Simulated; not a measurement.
# Cr4Ca4, PBE +U: a self-consistent calculation at fixed positions

Program: an electronic-structure code (development build), plane waves with its own PAW datasets. The cell is a crystal's, with a point defect. It was generated, and needn't be a real material.

## Input

Lengths are in Å, energies in eV and positions fractional. Keys for the starting density, mixing and convergence are left out.

```yaml
crystal:
  lattice:
    - [3.424603, 3.406244, -3.533031]
    - [-3.590875, 3.561197, 3.521713]
    - [3.419425, -0.088795, 3.439059]
  atoms:
    - { symbol: Cr, position: [0.98928, 0.972949, 0.028871] }
    - { symbol: Ca, position: [0.54305, 0.525633, 0.011995] }
    - { symbol: Cr, position: [0.745212, 0.259765, 0.464313] }
    - { symbol: Cr, position: [0.229473, 0.783251, 0.424745] }
    - { symbol: Ca, position: [0.249335, 0.303797, 0.49432] }
    - { symbol: Cr, position: [0.716709, 0.734407, 0.485307] }
    - { symbol: Ca, position: [0.535258, 0.978722, 0.022571] }
    - { symbol: Ca, position: [0.996981, 0.499817, 0.997282] }
kpoints:
  mp_grid: { grid: [3, 3, 4], shift: [0.0, 0.0, 0.5] }
magnetization:
  spin_polarized: false
scf:
  occupations: { method: gaussian, width: 0.0187 }
  lower_state_search: "off"
hamiltonian:
  pseudopotentials: { kind: paw }
  xc: pbe
  hubbard:
    projectors: all-electron-ortho-atomic
    sites: [{ species: Cr, l: d, u_eff: 1.08 }]
basis:
  ecutwfc: 420
```

## Result

- Free energy: -20761.2047 eV per cell, -2595.1506 eV per atom (its zero depends on the PAW datasets)
- Energy extrapolated to zero smearing: -20761.2027 eV per cell
- Valence electrons: 96
- k-points at the start of the run: 18
- Spin: not polarised

Electrons near each atom are the smooth valence density's integral over a sphere (radii in Å: Cr 1.40, Ca 1.40). The spheres may overlap, only waves up to 11 Å⁻¹ are summed, and the values aren't ionic charges.

| Atom | Electrons |
|---|---|
| Cr 1 | 13.02 |
| Ca 2 | 8.80 |
| Cr 3 | 13.03 |
| Cr 4 | 13.02 |
| Ca 5 | 8.64 |
| Cr 6 | 13.04 |
| Ca 7 | 8.74 |
| Ca 8 | 8.73 |

Eigenvalues of the Hubbard occupation matrices (for one spin):

- Cr 1 3d: 0.43 0.48 0.55 0.59 0.68
- Cr 3 3d: 0.29 0.35 0.63 0.73 0.77
- Cr 4 3d: 0.39 0.45 0.58 0.63 0.71
- Cr 6 3d: 0.42 0.45 0.60 0.62 0.66

Long-wave Fourier components of the smooth valence density, as its integral over the cell times exp(-iG·r), in electrons:

| h k l | d, Å | Re | Im |
|---|---|---|---|
| 0 1 0 | 5.789 | 1.87 | 8.91 |
| 1 0 0 | 5.621 | 3.32 | 9.02 |
| 1 -1 0 | 4.973 | 0.55 | -0.63 |
| 0 0 1 | 4.847 | -7.00 | -13.2 |
| 0 1 -1 | 3.766 | 1.99 | 3.65 |
| 1 0 -1 | 3.732 | 6.92 | 0.10 |
| 0 1 1 | 3.669 | 9.26 | -2.59 |
| 1 0 1 | 3.612 | 4.32 | -1.46 |
| 1 -1 -1 | 3.482 | 8.03 | -2.92 |
| 1 1 0 | 3.481 | 7.81 | -2.07 |
| 1 -1 1 | 3.460 | 5.06 | 4.96 |
| 1 -2 0 | 3.030 | -2.78 | -6.32 |
| 2 -1 0 | 2.957 | -0.89 | 1.23 |
| 0 2 0 | 2.895 | -6.14 | 9.21 |

This state isn't known to be the ground state.
